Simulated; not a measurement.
# CaTe, PBE with spin-orbit coupling: a self-consistent calculation at fixed positions

Program: an electronic-structure code (development build), plane waves with its own PAW datasets. The cell matches entry 1010881 of the Crystallography Open Database, at 0.996 times its volume per atom.

## Input

Lengths are in Å, energies in eV and positions fractional. Keys for the starting density, mixing and convergence are left out.

```yaml
crystal:
  lattice:
    - [0.0, 3.168484, 3.168484]
    - [3.168484, 0.0, 3.168484]
    - [3.168484, 3.168484, 0.0]
  atoms:
    - { symbol: Ca, position: [0.0, 0.0, 0.0] }
    - { symbol: Te, position: [0.5, 0.5, 0.5] }
kpoints:
  mp_grid: { grid: [5, 5, 5], shift: [0.0, 0.0, 0.0] }
magnetization:
  noncollinear: true
  spin_orbit: true
scf:
  occupations: { method: fermi_dirac, width: 0.0665 }
hamiltonian:
  pseudopotentials: { kind: paw_fr }
  xc: pbe
basis:
  ecutwfc: 420
```

## Result

- Free energy: -8802.8604 eV per cell, -4401.4302 eV per atom (its zero depends on the PAW datasets)
- Energy extrapolated to zero smearing: -8802.8604 eV per cell
- Valence electrons: 26
- k-points at the start of the run: 10
- Spin: spinor wavefunctions, with every site's spin moment under 0.01 μB

Electrons near each atom are the smooth valence density's integral over a sphere (radii in Å: Ca 1.40, Te 1.40). The spheres may overlap, only waves up to 11 Å⁻¹ are summed, and the values aren't ionic charges.

| Atom | Electrons |
|---|---|
| Ca 1 | 8.40 |
| Te 2 | 14.26 |

Long-wave Fourier components of the smooth valence density, as its integral over the cell times exp(-iG·r), in electrons:

| h k l | d, Å | Re | Im |
|---|---|---|---|
| 0 1 0 | 3.659 | -4.59 | 0.00 |
| 1 0 0 | 3.659 | -4.59 | 0.00 |
| 0 0 1 | 3.659 | -4.59 | 0.00 |
| 1 1 1 | 3.659 | -4.59 | 0.00 |
| 1 1 0 | 3.168 | 15.7 | 0.00 |
| 0 1 1 | 3.168 | 15.7 | 0.00 |
| 1 0 1 | 3.168 | 15.7 | 0.00 |
| 1 -1 0 | 2.240 | 11.1 | 0.00 |
| 0 1 -1 | 2.240 | 11.1 | 0.00 |
| 1 0 -1 | 2.240 | 11.1 | 0.00 |
| 1 2 1 | 2.240 | 11.1 | 0.00 |
| 2 1 1 | 2.240 | 11.1 | 0.00 |
| 1 1 2 | 2.240 | 11.1 | 0.00 |
| 0 2 1 | 1.911 | -2.19 | 0.00 |

This state isn't known to be the ground state.
